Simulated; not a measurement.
# NiO, r2SCAN +U: a self-consistent calculation at fixed positions

Program: an electronic-structure code (development build), plane waves with its own PAW datasets. The cell is a known structure type with other elements put in, at an estimated volume. It was generated, and needn't be a real material.

## Input

Lengths are in Å, energies in eV and positions fractional. Keys for the starting density, mixing and convergence are left out.

```yaml
crystal:
  lattice:
    - [0.0, 2.06889574, 2.06889574]
    - [2.06889574, 0.0, 2.06889574]
    - [2.06889574, 2.06889574, 0.0]
  atoms:
    - { symbol: Ni, position: [0.0, 0.0, 0.0], spin: 2.0 }
    - { symbol: O, position: [0.5, 0.5, 0.5] }
kpoints:
  mp_grid: { grid: [7, 7, 7], shift: [0.0, 0.0, 0.0] }
magnetization:
  spin_polarized: true
scf:
  occupations: { method: fermi_dirac, width: 0.018 }
hamiltonian:
  pseudopotentials: { kind: paw }
  xc: r2scan
  hubbard:
    projectors: all-electron-ortho-atomic
    sites: [{ species: Ni, l: d, u_eff: 2.86 }]
basis:
  ecutwfc: 500
```

## Result

- Free energy: -6413.0227 eV per cell, -3206.5113 eV per atom (its zero depends on the PAW datasets)
- Energy extrapolated to zero smearing: -6413.0227 eV per cell
- Valence electrons: 24
- k-points at the start of the run: 20
- Spin: collinear
- Total spin moment of the cell: about 2.0 μB

Electrons near each atom are the smooth valence density's integral over a sphere (radii in Å: Ni 1.38, O 0.95). The spheres may overlap, only waves up to 11 Å⁻¹ are summed, and the values aren't ionic charges. The spin moments are the program's own, from other spheres that don't overlap.

| Atom | Electrons | Spin moment, μB |
|---|---|---|
| Ni 1 | 17.75 | 1.72 |
| O 2 | 5.80 | 0.23 |

Eigenvalues of the Hubbard occupation matrices (spin up; spin down):

- Ni 1 3d: 1.00 1.00 1.00 1.00 1.00; 0.14 0.14 1.00 1.00 1.00

Long-wave Fourier components of the smooth valence density, as its integral over the cell times exp(-iG·r), in electrons:

| h k l | d, Å | Re | Im |
|---|---|---|---|
| 0 0 1 | 2.389 | 8.15 | 0.00 |
| 0 1 0 | 2.389 | 8.15 | 0.00 |
| 1 0 0 | 2.389 | 8.15 | 0.00 |
| 1 1 1 | 2.389 | 8.15 | 0.00 |
| 0 1 1 | 2.069 | 14.0 | 0.00 |
| 1 0 1 | 2.069 | 14.0 | 0.00 |
| 1 1 0 | 2.069 | 14.0 | 0.00 |
| 1 2 1 | 1.463 | 9.35 | 0.00 |
| 2 1 1 | 1.463 | 9.35 | 0.00 |
| 0 1 -1 | 1.463 | 9.35 | 0.00 |
| 1 0 -1 | 1.463 | 9.35 | 0.00 |
| 1 1 2 | 1.463 | 9.35 | 0.00 |
| 1 -1 0 | 1.463 | 9.35 | 0.00 |
| 1 1 -1 | 1.248 | 4.96 | 0.00 |

This state isn't known to be the ground state.
